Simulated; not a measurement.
# BeO3As, a composed functional: a self-consistent calculation at fixed positions

Program: an electronic-structure code (development build), plane waves with its own PAW datasets. The system is an isolated atom, molecule or cluster in a periodic box.

## Input

Lengths are in Å, energies in eV and positions fractional. Keys for the starting density, mixing and convergence are left out.

```yaml
crystal:
  lattice:
    - [15.941726, 0.0, 0.0]
    - [0.0, 15.941726, 0.0]
    - [0.0, 0.0, 15.941726]
  atoms:
    - { symbol: Be, position: [0.5, 0.5, 0.5] }
    - { symbol: O, position: [0.566714883, 0.577929885, 0.545982094] }
    - { symbol: As, position: [0.643782075, 0.5, 0.597419692] }
    - { symbol: O, position: [0.56585219, 0.422932808, 0.648857289] }
    - { symbol: O, position: [0.422070115, 0.566714883, 0.454017906] }
kpoints:
  mp_grid: { grid: [1, 1, 1], shift: [0.0, 0.0, 0.0] }
magnetization:
  spin_polarized: true
scf:
  occupations: { method: cold, width: 0.1529 }
hamiltonian:
  pseudopotentials: { kind: paw }
  xc: { exchange: r2scan, correlation: pbe }
basis:
  ecutwfc: 500
```

## Result

- Free energy: -6654.2640 eV per cell, -1330.8528 eV per atom (its zero depends on the PAW datasets)
- Energy extrapolated to zero smearing: -6654.2640 eV per cell
- Valence electrons: 35
- k-points at the start of the run: 1
- Spin: collinear
- Total spin moment of the cell: about 1.0 μB

Electrons near each atom are the smooth valence density's integral over a sphere (radii in Å: Be 1.31, O 0.95, As 1.40). The spheres may overlap, only waves up to 11 Å⁻¹ are summed, and the values aren't ionic charges. The spin moments are the program's own, from other spheres that don't overlap.

| Atom | Electrons | Spin moment, μB |
|---|---|---|
| Be 1 | 1.73 | -0.01 |
| O 2 | 5.56 | 0.00 |
| As 3 | 13.95 | -0.01 |
| O 4 | 5.43 | 0.04 |
| O 5 | 5.33 | 0.80 |

Long-wave Fourier components of the smooth valence density, as its integral over the cell times exp(-iG·r), in electrons:

| h k l | d, Å | Re | Im |
|---|---|---|---|
| 0 0 1 | 15.942 | -28.8 | 13.3 |
| 0 1 0 | 15.942 | -32.4 | 2.64 |
| 1 0 0 | 15.942 | -27.2 | 13.3 |
| 0 1 1 | 11.273 | 28.9 | -16.0 |
| 0 1 -1 | 11.273 | 24.4 | 8.89 |
| 1 0 1 | 11.273 | 12.5 | -19.8 |
| 1 0 -1 | 11.273 | 32.3 | -0.50 |
| 1 1 0 | 11.273 | 26.1 | -15.1 |
| 1 -1 0 | 11.273 | 23.8 | -10.5 |
| 1 1 1 | 9.204 | -13.9 | 22.1 |
| 1 1 -1 | 9.204 | -28.6 | 3.70 |
| 1 -1 1 | 9.204 | -8.50 | 15.3 |
| 1 -1 -1 | 9.204 | -31.2 | -2.01 |
| 0 0 2 | 7.971 | 14.1 | -18.6 |

This state isn't known to be the ground state.
